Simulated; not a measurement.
# CsNbO3, PBEsol with spin-orbit coupling: a self-consistent calculation at fixed positions

Program: an electronic-structure code (development build), plane waves with its own PAW datasets. The cell is a known structure type with other elements put in, then strained and with its atoms displaced. It was generated, and needn't be a real material.

## Input

Lengths are in Å, energies in eV and positions fractional. Keys for the starting density, mixing and convergence are left out.

```yaml
crystal:
  lattice:
    - [-4.052297, 0.001364, 0.002232]
    - [-0.000645, -3.024287, 3.06304]
    - [-0.002634, 2.987553, 3.026567]
  atoms:
    - { symbol: Cs, position: [0.00733, 0.004293, 0.004832] }
    - { symbol: Nb, position: [0.503437, 0.517615, 0.54727], spin: 1, spin_axis: [-0.00062, 0.7025, 0.71168] }
    - { symbol: O, position: [0.998614, 0.45437, 0.453613] }
    - { symbol: O, position: [0.482078, 0.954202, 0.488755] }
    - { symbol: O, position: [0.493599, 0.485425, 0.958844] }
kpoints:
  mp_grid: { grid: [5, 4, 4], shift: [0.5, 0.0, 0.5] }
magnetization:
  noncollinear: true
  spin_orbit: true
scf:
  occupations: { method: methfessel_paxton, width: 0.2062 }
hamiltonian:
  pseudopotentials: { kind: paw_fr }
  xc: pbesol
basis:
  ecutwfc: 420
```

## Result

- Free energy: -11773.0819 eV per cell, -2354.6164 eV per atom (its zero depends on the PAW datasets)
- Energy extrapolated to zero smearing: -11773.0819 eV per cell
- Valence electrons: 40
- k-points at the start of the run: 80
- Spin: spinor wavefunctions, with every site's spin moment under 0.01 μB

Electrons near each atom are the smooth valence density's integral over a sphere (radii in Å: Cs 1.40, Nb 1.40, O 0.95). The spheres may overlap, only waves up to 11 Å⁻¹ are summed, and the values aren't ionic charges.

| Atom | Electrons |
|---|---|
| Cs 1 | 6.80 |
| Nb 2 | 12.06 |
| O 3 | 5.66 |
| O 4 | 5.66 |
| O 5 | 5.76 |

Long-wave Fourier components of the smooth valence density, as its integral over the cell times exp(-iG·r), in electrons:

| h k l | d, Å | Re | Im |
|---|---|---|---|
| 0 1 0 | 4.304 | -8.94 | 0.43 |
| 0 0 1 | 4.252 | -8.61 | 1.95 |
| 1 0 0 | 4.052 | -8.80 | -0.77 |
| 0 1 1 | 3.045 | 4.59 | -3.61 |
| 0 1 -1 | 3.006 | 5.21 | 1.00 |
| 1 1 0 | 2.951 | 5.38 | -3.57 |
| 1 -1 0 | 2.950 | 5.13 | 2.35 |
| 1 0 1 | 2.935 | 4.89 | -4.12 |
| 1 0 -1 | 2.932 | 4.91 | 4.15 |
| 1 1 1 | 2.435 | 7.04 | 7.35 |
| 1 -1 -1 | 2.433 | 7.39 | -6.15 |
| 1 -1 1 | 2.415 | 7.84 | 1.42 |
| 1 1 -1 | 2.413 | 7.66 | -0.16 |
| 0 2 0 | 2.152 | 14.0 | 3.27 |

This state isn't known to be the ground state.
